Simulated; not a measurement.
# Cu8Ba2S6, r2SCAN: a self-consistent calculation at fixed positions

Program: an electronic-structure code (development build), plane waves with its own PAW datasets. The cell is strained, with displaced atoms. It was generated, and needn't be a real material.

## Input

Lengths are in Å, energies in eV and positions fractional. Keys for the starting density, mixing and convergence are left out.

```yaml
crystal:
  lattice:
    - [4.160022, 0.059581, -0.072123]
    - [1.978246, -6.830672, 0.06035]
    - [0.184347, 0.144276, -10.260582]
  atoms:
    - { symbol: Cu, position: [0.108004, 0.781087, 0.466651] }
    - { symbol: Cu, position: [0.860901, 0.218518, 0.97558] }
    - { symbol: Cu, position: [0.909406, 0.232335, 0.524675] }
    - { symbol: Cu, position: [0.111827, 0.788846, 0.025698] }
    - { symbol: Ba, position: [0.268163, 0.498524, 0.759766] }
    - { symbol: Ba, position: [0.744251, 0.483846, 0.231922] }
    - { symbol: S, position: [0.083106, 0.866135, 0.247017] }
    - { symbol: S, position: [0.930204, 0.14165, 0.745684] }
    - { symbol: S, position: [0.643251, 0.707684, 0.558858] }
    - { symbol: S, position: [0.368921, 0.307471, 0.058848] }
    - { symbol: S, position: [0.364752, 0.292942, 0.442679] }
    - { symbol: S, position: [0.664852, 0.689931, 0.94439] }
    - { symbol: Cu, position: [0.480083, 0.998238, 0.618751] }
    - { symbol: Cu, position: [0.509019, 0.996444, 0.13733] }
    - { symbol: Cu, position: [0.505597, 0.992269, 0.357461] }
    - { symbol: Cu, position: [0.486216, 0.02262, 0.879433] }
kpoints:
  mp_grid: { grid: [5, 3, 2], shift: [0.5, 0.5, 0.5] }
magnetization:
  spin_polarized: false
scf:
  occupations: { method: fermi_dirac }
  lower_state_search: "off"
hamiltonian:
  pseudopotentials: { kind: paw }
  xc: r2scan
basis:
  ecutwfc: 500
```

## Result

- Free energy: -70424.9754 eV per cell, -4401.5610 eV per atom (its zero depends on the PAW datasets)
- Energy extrapolated to zero smearing: -70424.9749 eV per cell
- Valence electrons: 208
- k-points at the start of the run: 15
- Spin: not polarised

Electrons near each atom are the smooth valence density's integral over a sphere (radii in Å: Cu 1.40, Ba 1.40, S 1.32). The spheres may overlap, only waves up to 11 Å⁻¹ are summed, and the values aren't ionic charges.

| Atom | Electrons |
|---|---|
| Cu 1 | 18.57 |
| Cu 2 | 18.73 |
| Cu 3 | 18.66 |
| Cu 4 | 18.64 |
| Ba 5 | 7.40 |
| Ba 6 | 7.39 |
| S 7 | 5.47 |
| S 8 | 5.41 |
| S 9 | 5.55 |
| S 10 | 5.58 |
| S 11 | 5.51 |
| S 12 | 5.43 |
| Cu 13 | 18.71 |
| Cu 14 | 18.63 |
| Cu 15 | 18.71 |
| Cu 16 | 18.45 |

Long-wave Fourier components of the smooth valence density, as its integral over the cell times exp(-iG·r), in electrons:

| h k l | d, Å | Re | Im |
|---|---|---|---|
| 0 0 1 | 10.253 | 1.99 | -4.36 |
| 0 1 0 | 6.856 | 69.4 | -2.50 |
| 0 1 -1 | 5.773 | -13.9 | 2.04 |
| 0 1 1 | 5.629 | 14.6 | -5.87 |
| 0 0 2 | 5.127 | 52.3 | 0.00 |
| 0 1 -2 | 4.161 | 8.68 | -1.05 |
| 0 1 2 | 4.053 | 9.63 | -0.21 |
| 1 0 0 | 4.010 | -19.1 | -1.02 |
| 1 1 0 | 3.947 | -14.7 | -1.38 |
| 1 0 1 | 3.788 | -4.74 | 6.54 |
| 1 1 1 | 3.715 | 10.1 | 8.01 |
| 1 0 -1 | 3.683 | -1.93 | 2.36 |
| 1 1 -1 | 3.653 | -0.72 | 5.21 |
| 0 2 0 | 3.428 | 0.85 | 2.91 |

This state isn't known to be the ground state.
